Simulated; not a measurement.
# Au5KSi4Tm2C4, PBE: a self-consistent calculation at fixed positions

Program: an electronic-structure code (development build), plane waves with its own PAW datasets. The cell is a stack of two films. It was generated, and needn't be a real material.

## Input

Lengths are in Å, energies in eV and positions fractional. Keys for the starting density, mixing and convergence are left out.

```yaml
crystal:
  lattice:
    - [5.967947, 0.033791, -0.048536]
    - [-0.02435, -4.195624, -0.009378]
    - [-0.096499, 0.025873, 11.760078]
  atoms:
    - { symbol: Au, position: [0.108363, 0.141954, 0.30344] }
    - { symbol: Au, position: [0.846849, 0.159138, 0.076765] }
    - { symbol: Au, position: [0.605288, 0.164271, 0.304696] }
    - { symbol: Au, position: [0.846839, 0.674582, 0.224558] }
    - { symbol: Au, position: [0.342555, 0.614575, 0.370127] }
    - { symbol: K, position: [0.367268, 0.659462, 0.065823] }
    - { symbol: Si, position: [0.253211, 0.174926, 0.942245] }
    - { symbol: Si, position: [0.982805, 0.19357, 0.712129] }
    - { symbol: Si, position: [0.571564, 0.236197, 0.584374] }
    - { symbol: Si, position: [0.745655, 0.165472, 0.851282] }
    - { symbol: Tm, position: [0.904711, 0.667164, 0.528379] }
    - { symbol: Tm, position: [0.397581, 0.643393, 0.773499] }
    - { symbol: C, position: [0.04136, 0.190152, 0.849947] }
    - { symbol: C, position: [0.259888, 0.208016, 0.625957] }
    - { symbol: C, position: [0.733336, 0.154942, 0.682671] }
    - { symbol: C, position: [0.523872, 0.212582, 0.931895] }
kpoints:
  mp_grid: { grid: [3, 4, 2], shift: [0.0, 0.5, 0.5] }
magnetization:
  spin_polarized: false
scf:
  occupations: { method: fermi_dirac }
  lower_state_search: "off"
hamiltonian:
  pseudopotentials: { kind: paw }
  xc: pbe
basis:
  ecutwfc: 420
```

## Result

- Free energy: -96643.6666 eV per cell, -6040.2292 eV per atom (its zero depends on the PAW datasets)
- Energy extrapolated to zero smearing: -96643.2690 eV per cell
- Valence electrons: 182
- k-points at the start of the run: 12
- Spin: not polarised

Electrons near each atom are the smooth valence density's integral over a sphere (radii in Å: Au 1.40, K 1.40, Si 1.40, Tm 1.40, C 1.06). The spheres may overlap, only waves up to 11 Å⁻¹ are summed, and the values aren't ionic charges.

| Atom | Electrons |
|---|---|
| Au 1 | 17.90 |
| Au 2 | 17.80 |
| Au 3 | 17.86 |
| Au 4 | 17.92 |
| Au 5 | 17.90 |
| K 6 | 8.02 |
| Si 7 | 4.80 |
| Si 8 | 5.51 |
| Si 9 | 4.46 |
| Si 10 | 4.84 |
| Tm 11 | 20.81 |
| Tm 12 | 20.88 |
| C 13 | 4.45 |
| C 14 | 3.65 |
| C 15 | 4.60 |
| C 16 | 4.22 |

Long-wave Fourier components of the smooth valence density, as its integral over the cell times exp(-iG·r), in electrons:

| h k l | d, Å | Re | Im |
|---|---|---|---|
| 0 0 1 | 11.759 | -13.4 | -31.4 |
| 1 0 0 | 5.967 | 4.59 | 7.90 |
| 0 0 2 | 5.879 | -29.4 | 12.5 |
| 1 0 -1 | 5.357 | -21.1 | 20.1 |
| 1 0 1 | 5.286 | 8.17 | -11.1 |
| 1 0 -2 | 4.223 | -12.1 | 32.9 |
| 0 1 0 | 4.195 | -9.76 | 2.78 |
| 1 0 2 | 4.154 | 46.3 | -12.5 |
| 0 1 -1 | 3.957 | 23.2 | -6.62 |
| 0 1 1 | 3.946 | 2.77 | -28.3 |
| 0 0 3 | 3.920 | 12.5 | -0.88 |
| 1 -1 0 | 3.451 | 0.70 | 17.2 |
| 0 1 -2 | 3.422 | -6.75 | 5.42 |
| 1 1 0 | 3.413 | 21.5 | 8.09 |

This state isn't known to be the ground state.
